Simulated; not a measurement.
# MgAuCa3, PBEsol with spin-orbit coupling: a self-consistent calculation at fixed positions

Program: an electronic-structure code (development build), plane waves with its own PAW datasets. The cell is a known structure type with other elements put in, at an estimated volume. It was generated, and needn't be a real material.

## Input

Lengths are in Å, energies in eV and positions fractional. Keys for the starting density, mixing and convergence are left out.

```yaml
crystal:
  lattice:
    - [4.937223, 0.0, 0.0]
    - [0.0, 4.937223, 0.0]
    - [0.0, 0.0, 4.937223]
  atoms:
    - { symbol: Mg, position: [0.5, 0.5, 0.5] }
    - { symbol: Au, position: [0.0, 0.0, 0.0] }
    - { symbol: Ca, position: [0.0, 0.5, 0.5] }
    - { symbol: Ca, position: [0.5, 0.0, 0.5] }
    - { symbol: Ca, position: [0.5, 0.5, 0.0] }
kpoints:
  mp_grid: { grid: [4, 4, 4], shift: [0.0, 0.0, 0.0] }
magnetization:
  noncollinear: true
  spin_orbit: true
scf:
  occupations: { method: fermi_dirac }
hamiltonian:
  pseudopotentials: { kind: paw_fr }
  xc: pbesol
basis:
  ecutwfc: 420
```

## Result

- Free energy: -20332.3087 eV per cell, -4066.4617 eV per atom (its zero depends on the PAW datasets)
- Energy extrapolated to zero smearing: -20332.2344 eV per cell
- Valence electrons: 59
- k-points at the start of the run: 10
- Spin: spinor wavefunctions, with every site's spin moment under 0.01 μB

Electrons near each atom are the smooth valence density's integral over a sphere (radii in Å: Mg 1.40, Au 1.40, Ca 1.40). The spheres may overlap, only waves up to 11 Å⁻¹ are summed, and the values aren't ionic charges.

| Atom | Electrons |
|---|---|
| Mg 1 | 9.75 |
| Au 2 | 17.71 |
| Ca 3 | 8.69 |
| Ca 4 | 8.69 |
| Ca 5 | 8.69 |

Long-wave Fourier components of the smooth valence density, as its integral over the cell times exp(-iG·r), in electrons:

| h k l | d, Å | Re | Im |
|---|---|---|---|
| 0 0 1 | 4.937 | -0.50 | 0.00 |
| 0 1 0 | 4.937 | -0.50 | 0.00 |
| 1 0 0 | 4.937 | -0.50 | 0.00 |
| 0 1 1 | 3.491 | 14.6 | 0.00 |
| 0 1 -1 | 3.491 | 14.6 | 0.00 |
| 1 0 1 | 3.491 | 14.6 | 0.00 |
| 1 0 -1 | 3.491 | 14.6 | 0.00 |
| 1 1 0 | 3.491 | 14.6 | 0.00 |
| 1 -1 0 | 3.491 | 14.6 | 0.00 |
| 1 1 1 | 2.850 | 20.3 | 0.00 |
| 1 1 -1 | 2.850 | 20.3 | 0.00 |
| 1 -1 1 | 2.850 | 20.3 | 0.00 |
| 1 -1 -1 | 2.850 | 20.3 | 0.00 |
| 0 0 2 | 2.469 | 29.9 | 0.00 |

This state isn't known to be the ground state.
